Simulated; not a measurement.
# Cl, PBE: a self-consistent calculation at fixed positions

Program: an electronic-structure code (development build), plane waves with its own PAW datasets. The system is an isolated atom, molecule or cluster in a periodic box.

## Input

Lengths are in Å, energies in eV and positions fractional. Keys for the starting density, mixing and convergence are left out.

```yaml
crystal:
  lattice:
    - [7.384923, 0.0, 0.0]
    - [0.0, 5.641099, 0.0]
    - [0.0, 0.0, 5.868525]
  atoms:
    - { symbol: Cl, position: [0.897513, 0.296202, 0.17152] }
kpoints:
  mp_grid: { grid: [1, 1, 1], shift: [0.0, 0.0, 0.0] }
magnetization:
  spin_polarized: false
scf:
  occupations: { method: fermi_dirac }
  lower_state_search: "off"
hamiltonian:
  pseudopotentials: { kind: paw }
  xc: pbe
basis:
  ecutwfc: 420
```

## Result

- Free energy: -1077.9028 eV per cell, -1077.9028 eV per atom (its zero depends on the PAW datasets)
- Energy extrapolated to zero smearing: -1077.7676 eV per cell
- Valence electrons: 7
- k-points at the start of the run: 1
- Spin: not polarised

Electrons near each atom are the smooth valence density's integral over a sphere (radii in Å: Cl 1.28). The spheres may overlap, only waves up to 11 Å⁻¹ are summed, and the values aren't ionic charges.

| Atom | Electrons |
|---|---|
| Cl 1 | 5.83 |

Long-wave Fourier components of the smooth valence density, as its integral over the cell times exp(-iG·r), in electrons:

| h k l | d, Å | Re | Im |
|---|---|---|---|
| 1 0 0 | 7.385 | 4.94 | 3.71 |
| 0 0 1 | 5.869 | 2.73 | -5.08 |
| 0 1 0 | 5.641 | -1.63 | -5.44 |
| 1 0 1 | 4.595 | 4.63 | -2.15 |
| 1 0 -1 | 4.595 | -0.77 | 5.05 |
| 1 1 0 | 4.483 | 1.74 | -4.72 |
| 1 -1 0 | 4.483 | -4.05 | 2.99 |
| 0 1 1 | 4.067 | -4.60 | -0.95 |
| 0 1 -1 | 4.067 | 3.33 | -3.32 |
| 2 0 0 | 3.692 | 1.20 | 4.13 |
| 1 1 1 | 3.562 | -2.76 | -3.13 |
| 1 1 -1 | 3.562 | 4.13 | -0.58 |
| 1 -1 1 | 3.562 | 0.60 | 4.13 |
| 1 -1 -1 | 3.562 | -3.77 | -1.78 |

This state isn't known to be the ground state.
